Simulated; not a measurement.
# La2Pd2K2O6, PBE: a self-consistent calculation at fixed positions

Program: an electronic-structure code (development build), plane waves with its own PAW datasets. The cell matches entry 4307584 of the Crystallography Open Database, at 1.041 times its volume per atom.

## Input

Lengths are in Å, energies in eV and positions fractional. Keys for the starting density, mixing and convergence are left out.

```yaml
crystal:
  lattice:
    - [0.0, 4.03743, 0.0]
    - [6.80161, -2.018715, 0.0]
    - [2.033825, 0.0, -7.262814]
  atoms:
    - { symbol: La, position: [0.65026, 0.30052, 0.91728] }
    - { symbol: La, position: [0.34974, 0.69948, 0.08272] }
    - { symbol: Pd, position: [0.00608, 0.01216, 0.22541] }
    - { symbol: Pd, position: [0.99392, 0.98784, 0.77459] }
    - { symbol: K, position: [0.35744, 0.71488, 0.5652] }
    - { symbol: K, position: [0.64256, 0.28512, 0.4348] }
    - { symbol: O, position: [0.8345, 0.669, 0.8642] }
    - { symbol: O, position: [0.1655, 0.331, 0.1358] }
    - { symbol: O, position: [0.4941, 0.9882, 0.797] }
    - { symbol: O, position: [0.5059, 0.0118, 0.203] }
    - { symbol: O, position: [0.151, 0.302, 0.7138] }
    - { symbol: O, position: [0.849, 0.698, 0.2862] }
kpoints:
  mp_grid: { grid: [5, 3, 3], shift: [0.5, 0.5, 0.5] }
magnetization:
  spin_polarized: false
scf:
  occupations: { method: fermi_dirac }
  lower_state_search: "off"
hamiltonian:
  pseudopotentials: { kind: paw }
  xc: pbe
basis:
  ecutwfc: 420
```

## Result

- Free energy: -32934.8326 eV per cell, -2744.5694 eV per atom (its zero depends on the PAW datasets)
- Energy extrapolated to zero smearing: -32934.8225 eV per cell
- Valence electrons: 112
- k-points at the start of the run: 23
- Spin: not polarised

Electrons near each atom are the smooth valence density's integral over a sphere (radii in Å: La 1.40, Pd 1.40, K 1.40, O 0.95). The spheres may overlap, only waves up to 11 Å⁻¹ are summed, and the values aren't ionic charges.

| Atom | Electrons |
|---|---|
| La 1 | 8.22 |
| La 2 | 8.22 |
| Pd 3 | 17.52 |
| Pd 4 | 17.52 |
| K 5 | 7.87 |
| K 6 | 7.87 |
| O 7 | 5.61 |
| O 8 | 5.61 |
| O 9 | 5.68 |
| O 10 | 5.68 |
| O 11 | 5.60 |
| O 12 | 5.60 |

Long-wave Fourier components of the smooth valence density, as its integral over the cell times exp(-iG·r), in electrons:

| h k l | d, Å | Re | Im |
|---|---|---|---|
| 0 0 1 | 7.263 | 14.5 | 0.00 |
| 0 1 0 | 6.550 | 25.8 | 0.00 |
| 0 1 1 | 5.686 | 5.55 | 0.00 |
| 0 1 -1 | 4.319 | 2.99 | 0.00 |
| 1 0 0 | 3.858 | 13.8 | 0.00 |
| 1 -1 0 | 3.858 | 13.8 | 0.00 |
| 0 0 2 | 3.631 | -30.1 | 0.00 |
| 0 1 2 | 3.616 | -29.7 | 0.00 |
| 1 0 1 | 3.525 | 4.73 | 0.00 |
| 1 -1 -1 | 3.525 | 4.73 | 0.00 |
| 0 2 1 | 3.342 | 1.89 | 0.00 |
| 1 0 -1 | 3.300 | 4.01 | 0.00 |
| 1 -1 1 | 3.300 | 4.01 | 0.00 |
| 0 2 0 | 3.275 | 3.71 | 0.00 |

This state isn't known to be the ground state.
